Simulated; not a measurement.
# Cs3InF6, PBE: a self-consistent calculation at fixed positions

Program: an electronic-structure code (development build), plane waves with its own PAW datasets. The cell is a known structure type with other elements put in, at an estimated volume. It was generated, and needn't be a real material.

## Input

Lengths are in Å, energies in eV and positions fractional. Keys for the starting density, mixing and convergence are left out.

```yaml
crystal:
  lattice:
    - [0.0, 4.743113, 4.743113]
    - [4.743113, 0.0, 4.743113]
    - [4.743113, 4.743113, 0.0]
  atoms:
    - { symbol: Cs, position: [0.75, 0.75, 0.75] }
    - { symbol: Cs, position: [0.25, 0.25, 0.25] }
    - { symbol: Cs, position: [0.0, 0.0, 0.0] }
    - { symbol: In, position: [0.5, 0.5, 0.5] }
    - { symbol: F, position: [0.2965, 0.7035, 0.7035] }
    - { symbol: F, position: [0.7035, 0.2965, 0.7035] }
    - { symbol: F, position: [0.7035, 0.2965, 0.2965] }
    - { symbol: F, position: [0.2965, 0.7035, 0.2965] }
    - { symbol: F, position: [0.7035, 0.7035, 0.2965] }
    - { symbol: F, position: [0.2965, 0.2965, 0.7035] }
kpoints:
  mp_grid: { grid: [4, 4, 4], shift: [0.0, 0.0, 0.0] }
magnetization:
  spin_polarized: false
scf:
  occupations: { method: fermi_dirac }
  lower_state_search: "off"
hamiltonian:
  pseudopotentials: { kind: paw }
  xc: pbe
basis:
  ecutwfc: 420
```

## Result

- Free energy: -27468.9432 eV per cell, -2746.8943 eV per atom (its zero depends on the PAW datasets)
- Energy extrapolated to zero smearing: -27468.9432 eV per cell
- Valence electrons: 82
- k-points at the start of the run: 8
- Spin: not polarised

Electrons near each atom are the smooth valence density's integral over a sphere (radii in Å: Cs 1.40, In 1.40, F 0.96). The spheres may overlap, only waves up to 11 Å⁻¹ are summed, and the values aren't ionic charges.

| Atom | Electrons |
|---|---|
| Cs 1 | 6.68 |
| Cs 2 | 6.68 |
| Cs 3 | 6.74 |
| In 4 | 12.75 |
| F 5 | 6.76 |
| F 6 | 6.76 |
| F 7 | 6.76 |
| F 8 | 6.76 |
| F 9 | 6.76 |
| F 10 | 6.76 |

Long-wave Fourier components of the smooth valence density, as its integral over the cell times exp(-iG·r), in electrons:

| h k l | d, Å | Re | Im |
|---|---|---|---|
| 0 0 1 | 5.477 | -15.8 | 0.00 |
| 0 1 0 | 5.477 | -15.8 | 0.00 |
| 1 0 0 | 5.477 | -15.8 | 0.00 |
| 1 1 1 | 5.477 | -15.8 | 0.00 |
| 0 1 1 | 4.743 | 19.6 | 0.00 |
| 1 0 1 | 4.743 | 19.6 | 0.00 |
| 1 1 0 | 4.743 | 19.6 | 0.00 |
| 0 1 -1 | 3.354 | 11.4 | 0.00 |
| 1 0 -1 | 3.354 | 11.4 | 0.00 |
| 1 1 2 | 3.354 | 11.4 | 0.00 |
| 1 2 1 | 3.354 | 11.4 | 0.00 |
| 1 -1 0 | 3.354 | 11.4 | 0.00 |
| 2 1 1 | 3.354 | 11.4 | 0.00 |
| 1 1 -1 | 2.860 | -2.42 | 0.00 |

This state isn't known to be the ground state.
